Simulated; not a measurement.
# RbCdN3O6Si, BLYP: a self-consistent calculation at fixed positions

Program: an electronic-structure code (development build), plane waves with its own PAW datasets. The cell is a crystal's, with a point defect. It was generated, and needn't be a real material.

## Input

Lengths are in Å, energies in eV and positions fractional. Keys for the starting density, mixing and convergence are left out.

```yaml
crystal:
  lattice:
    - [5.683374, -0.05894, -0.103929]
    - [-0.05894, 5.568183, 0.034105]
    - [-0.103929, 0.034105, 5.41438]
  atoms:
    - { symbol: Rb, position: [0.010547, 0.993993, 0.007246] }
    - { symbol: Cd, position: [0.501604, 0.50898, 0.498211] }
    - { symbol: "N", position: [0.981678, 0.498374, 0.511136] }
    - { symbol: "N", position: [0.511923, 0.996983, 0.508566] }
    - { symbol: "N", position: [0.511787, 0.501302, 0.011772] }
    - { symbol: O, position: [0.005022, 0.227583, 0.492943] }
    - { symbol: O, position: [0.01255, 0.754059, 0.508832] }
    - { symbol: O, position: [0.512528, 0.983784, 0.23908] }
    - { symbol: O, position: [0.514618, 0.011869, 0.767436] }
    - { symbol: O, position: [0.231859, 0.471811, 0.005773] }
    - { symbol: O, position: [0.743263, 0.503106, 0.993626] }
    - { symbol: Si, position: [0.443079, 0.245919, 0.830669] }
kpoints:
  mp_grid: { grid: [3, 3, 4], shift: [0.0, 0.0, 0.5] }
magnetization:
  spin_polarized: false
scf:
  occupations: { method: cold, width: 0.0681 }
  lower_state_search: "off"
hamiltonian:
  pseudopotentials: { kind: paw }
  xc: blyp
basis:
  ecutwfc: 420
```

## Result

- Free energy: -16734.9697 eV per cell, -1394.5808 eV per atom (its zero depends on the PAW datasets)
- Energy extrapolated to zero smearing: -16734.9710 eV per cell
- Valence electrons: 84
- k-points at the start of the run: 18
- Spin: not polarised

Electrons near each atom are the smooth valence density's integral over a sphere (radii in Å: Rb 1.40, Cd 1.40, N 1.02, O 0.95, Si 1.40). The spheres may overlap, only waves up to 11 Å⁻¹ are summed, and the values aren't ionic charges.

| Atom | Electrons |
|---|---|
| Rb 1 | 7.48 |
| Cd 2 | 18.69 |
| N 3 | 4.81 |
| N 4 | 5.08 |
| N 5 | 5.37 |
| O 6 | 5.44 |
| O 7 | 5.53 |
| O 8 | 5.51 |
| O 9 | 6.08 |
| O 10 | 5.50 |
| O 11 | 5.75 |
| Si 12 | 6.04 |

Long-wave Fourier components of the smooth valence density, as its integral over the cell times exp(-iG·r), in electrons:

| h k l | d, Å | Re | Im |
|---|---|---|---|
| 1 0 0 | 5.679 | -17.0 | 0.31 |
| 0 1 0 | 5.567 | -13.9 | -1.96 |
| 0 0 1 | 5.411 | -12.6 | 1.95 |
| 1 -1 0 | 4.017 | 9.34 | -0.98 |
| 1 0 -1 | 3.993 | 6.14 | 0.53 |
| 1 1 0 | 3.935 | 6.45 | 0.39 |
| 0 1 1 | 3.903 | 9.10 | -2.23 |
| 0 1 -1 | 3.857 | 5.28 | -2.12 |
| 1 0 1 | 3.847 | 6.07 | -1.74 |
| 1 -1 -1 | 3.281 | -2.74 | -0.86 |
| 1 1 -1 | 3.209 | -0.79 | 2.47 |
| 1 -1 1 | 3.173 | 2.19 | -2.33 |
| 1 1 1 | 3.157 | -4.81 | 0.10 |
| 2 0 0 | 2.840 | 34.6 | -3.83 |

This state isn't known to be the ground state.
